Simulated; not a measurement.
# RbBr, PBE: a self-consistent calculation at fixed positions

Program: an electronic-structure code (development build), plane waves with its own PAW datasets. The cell is strained, with displaced atoms. It was generated, and needn't be a real material.

## Input

Lengths are in Å, energies in eV and positions fractional. Keys for the starting density, mixing and convergence are left out.

```yaml
crystal:
  lattice:
    - [0.046163, 3.445951, 3.364914]
    - [3.572476, 0.009948, 3.401129]
    - [3.507724, 3.417414, 0.0747]
  atoms:
    - { symbol: Rb, position: [0.020056, 0.029559, 0.973424] }
    - { symbol: Br, position: [0.494214, 0.52721, 0.482293] }
kpoints:
  mp_grid: { grid: [5, 5, 5], shift: [0.0, 0.5, 0.0] }
magnetization:
  spin_polarized: false
scf:
  occupations: { method: fermi_dirac }
  lower_state_search: "off"
hamiltonian:
  pseudopotentials: { kind: paw }
  xc: pbe
basis:
  ecutwfc: 420
```

## Result

- Free energy: -6054.0322 eV per cell, -3027.0161 eV per atom (its zero depends on the PAW datasets)
- Energy extrapolated to zero smearing: -6054.0322 eV per cell
- Valence electrons: 16
- k-points at the start of the run: 63
- Spin: not polarised

Electrons near each atom are the smooth valence density's integral over a sphere (radii in Å: Rb 1.40, Br 1.40). The spheres may overlap, only waves up to 11 Å⁻¹ are summed, and the values aren't ionic charges.

| Atom | Electrons |
|---|---|
| Rb 1 | 7.46 |
| Br 2 | 6.11 |

Long-wave Fourier components of the smooth valence density, as its integral over the cell times exp(-iG·r), in electrons:

| h k l | d, Å | Re | Im |
|---|---|---|---|
| 1 1 1 | 4.009 | 1.13 | -0.70 |
| 0 1 0 | 3.991 | 1.16 | -0.28 |
| 1 0 0 | 3.937 | 1.16 | -0.85 |
| 0 0 1 | 3.893 | 1.16 | 0.44 |
| 0 1 1 | 3.516 | 8.77 | -0.32 |
| 1 0 1 | 3.426 | 8.46 | 0.74 |
| 1 1 0 | 3.344 | 7.99 | -1.92 |
| 1 2 1 | 2.463 | 4.63 | -1.33 |
| 1 -1 0 | 2.461 | 4.77 | 0.55 |
| 1 1 2 | 2.447 | 4.75 | 0.22 |
| 2 1 1 | 2.407 | 4.46 | -0.76 |
| 1 0 -1 | 2.385 | 4.33 | -0.94 |
| 0 1 -1 | 2.380 | 4.19 | -1.42 |
| 0 2 1 | 2.125 | 1.19 | -0.22 |

This state isn't known to be the ground state.
